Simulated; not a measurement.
# O8Tb2As2, PBE +U: a self-consistent calculation at fixed positions

Program: an electronic-structure code (development build), plane waves with its own PAW datasets. The cell matches entry 2106430 of the Crystallography Open Database, at 1.008 times its volume per atom.

## Input

Lengths are in Å, energies in eV and positions fractional. Keys for the starting density, mixing and convergence are left out.

```yaml
crystal:
  lattice:
    - [0.0, 4.99124049, 3.16858804]
    - [5.05339915, 0.0, 3.16858804]
    - [5.05339915, 4.99124049, 0.0]
  symmetry: { detect: false, time_reversal: true }
  atoms:
    - { symbol: O, position: [0.33, 0.332, 0.848] }
    - { symbol: O, position: [0.332, 0.33, 0.49] }
    - { symbol: O, position: [0.49, 0.848, 0.332] }
    - { symbol: O, position: [0.848, 0.49, 0.33] }
    - { symbol: O, position: [0.92, 0.918, 0.402] }
    - { symbol: O, position: [0.918, 0.92, 0.76] }
    - { symbol: O, position: [0.76, 0.402, 0.918] }
    - { symbol: O, position: [0.402, 0.76, 0.92] }
    - { symbol: Tb, position: [0.0, 0.0, 0.0], spin: 6.0 }
    - { symbol: Tb, position: [0.25, 0.25, 0.25], spin: 6.0 }
    - { symbol: As, position: [0.5, 0.5, 0.5] }
    - { symbol: As, position: [0.75, 0.75, 0.75] }
kpoints:
  mp_grid: { grid: [4, 4, 4], shift: [0.0, 0.0, 0.0] }
magnetization:
  spin_polarized: true
scf:
  occupations: { method: fermi_dirac }
  lower_state_search: standard
hamiltonian:
  pseudopotentials: { kind: paw }
  xc: pbe
  hubbard:
    projectors: all-electron-ortho-atomic
    sites:
      - { species: Tb, l: f, u_eff: 5.54 }
      - { species: O, l: p, u_eff: 2.04 }
basis:
  ecutwfc: 420
```

## Result

- Free energy: -34140.0033 eV per cell, -2845.0003 eV per atom (its zero depends on the PAW datasets)
- Energy extrapolated to zero smearing: -34140.0033 eV per cell
- Valence electrons: 116
- k-points at the start of the run: 36
- Spin: collinear
- Total spin moment of the cell: about 0.0 μB

Electrons near each atom are the smooth valence density's integral over a sphere (radii in Å: O 0.95, Tb 1.40, As 1.40). The spheres may overlap, only waves up to 11 Å⁻¹ are summed, and the values aren't ionic charges. The spin moments are the program's own, from other spheres that don't overlap.

| Atom | Electrons | Spin moment, μB |
|---|---|---|
| O 1 | 5.87 | 0.00 |
| O 2 | 5.87 | 0.00 |
| O 3 | 5.87 | 0.00 |
| O 4 | 5.87 | 0.00 |
| O 5 | 5.87 | 0.00 |
| O 6 | 5.87 | 0.00 |
| O 7 | 5.87 | 0.00 |
| O 8 | 5.87 | 0.00 |
| Tb 9 | 16.64 | 5.91 |
| Tb 10 | 16.64 | -5.91 |
| As 11 | 17.22 | 0.00 |
| As 12 | 17.22 | 0.00 |

Long-wave Fourier components of the smooth valence density, as its integral over the cell times exp(-iG·r), in electrons:

| h k l | d, Å | Re | Im |
|---|---|---|---|
| 0 0 1 | 4.729 | 0.53 | -0.53 |
| 0 1 0 | 4.729 | 0.53 | -0.53 |
| 1 0 0 | 4.729 | 0.53 | -0.53 |
| 1 1 1 | 4.729 | 0.53 | 0.53 |
| 1 1 2 | 3.551 | 54.4 | 0.00 |
| 1 -1 0 | 3.551 | 54.4 | 0.00 |
| 0 1 2 | 2.851 | -5.57 | -5.57 |
| 0 2 1 | 2.851 | -5.57 | -5.57 |
| 1 2 2 | 2.851 | -5.57 | 5.57 |
| 1 -1 -1 | 2.851 | -5.57 | -5.57 |
| 1 0 2 | 2.828 | -5.78 | -5.78 |
| 1 -1 1 | 2.828 | -5.78 | 5.78 |
| 2 0 1 | 2.828 | -5.78 | -5.78 |
| 2 1 2 | 2.828 | -5.78 | 5.78 |

This state isn't known to be the ground state. An open f shell has many self-consistent states, and a run often ends in a higher one.
